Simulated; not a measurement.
# H4I6O2K2, PBE: a self-consistent calculation at fixed positions

Program: an electronic-structure code (development build), plane waves with its own PAW datasets. The cell matches entry 2107199 of the Crystallography Open Database, at 1.035 times its volume per atom.

## Input

Lengths are in Å, energies in eV and positions fractional. Keys for the starting density, mixing and convergence are left out.

```yaml
crystal:
  lattice:
    - [4.682051, 0.0, 0.0]
    - [0.0, 10.162143, 0.0]
    - [0.319955, 0.0, 8.745188]
  atoms:
    - { symbol: H, position: [0.3846, 0.7924, 0.3711] }
    - { symbol: H, position: [0.8846, 0.2076, 0.8711] }
    - { symbol: H, position: [0.378, 0.6502, 0.3373] }
    - { symbol: H, position: [0.878, 0.3498, 0.8373] }
    - { symbol: I, position: [0.3887, 0.0316, 0.0] }
    - { symbol: I, position: [0.8887, 0.9684, 0.5] }
    - { symbol: O, position: [0.3961, 0.7334, 0.2915] }
    - { symbol: O, position: [0.8961, 0.2666, 0.7915] }
    - { symbol: I, position: [0.9272, 0.454, 0.4054] }
    - { symbol: I, position: [0.4272, 0.546, 0.9054] }
    - { symbol: K, position: [0.9055, 0.7635, 0.1218] }
    - { symbol: K, position: [0.4055, 0.2365, 0.6218] }
    - { symbol: I, position: [0.1639, 0.2438, 0.2021] }
    - { symbol: I, position: [0.6639, 0.7562, 0.7021] }
kpoints:
  mp_grid: { grid: [4, 2, 2], shift: [0.5, 0.5, 0.0] }
magnetization:
  spin_polarized: false
scf:
  occupations: { method: fermi_dirac }
  lower_state_search: "off"
hamiltonian:
  pseudopotentials: { kind: paw }
  xc: pbe
basis:
  ecutwfc: 420
```

## Result

- Free energy: -49358.4487 eV per cell, -3525.6035 eV per atom (its zero depends on the PAW datasets)
- Energy extrapolated to zero smearing: -49358.4485 eV per cell
- Valence electrons: 136
- k-points at the start of the run: 4
- Spin: not polarised

Electrons near each atom are the smooth valence density's integral over a sphere (radii in Å: H 0.66, I 1.40, O 0.95, K 1.40). The spheres may overlap, only waves up to 11 Å⁻¹ are summed, and the values aren't ionic charges.

| Atom | Electrons |
|---|---|
| H 1 | 1.18 |
| H 2 | 1.18 |
| H 3 | 1.13 |
| H 4 | 1.13 |
| I 5 | 15.06 |
| I 6 | 15.06 |
| O 7 | 6.06 |
| O 8 | 6.06 |
| I 9 | 15.06 |
| I 10 | 15.06 |
| K 11 | 7.81 |
| K 12 | 7.81 |
| I 13 | 14.98 |
| I 14 | 14.98 |

Long-wave Fourier components of the smooth valence density, as its integral over the cell times exp(-iG·r), in electrons:

| h k l | d, Å | Re | Im |
|---|---|---|---|
| 0 1 0 | 10.162 | 1.56 | 0.00 |
| 0 1 1 | 6.629 | -9.60 | -1.44 |
| 0 1 -1 | 6.629 | 9.60 | -1.44 |
| 0 2 0 | 5.081 | -4.93 | 0.00 |
| 0 2 1 | 4.393 | 4.86 | -20.1 |
| 0 2 -1 | 4.393 | -4.86 | -20.1 |
| 0 0 2 | 4.373 | 4.88 | 4.27 |
| 1 1 0 | 4.250 | -21.0 | -15.2 |
| 1 -1 0 | 4.250 | 21.0 | 15.2 |
| 1 0 1 | 4.190 | -40.6 | -47.1 |
| 1 0 -1 | 4.064 | -6.53 | -1.41 |
| 0 1 2 | 4.017 | 16.0 | -24.6 |
| 0 1 -2 | 4.017 | 16.0 | 24.6 |
| 1 1 1 | 3.873 | -5.68 | 2.61 |

This state isn't known to be the ground state.
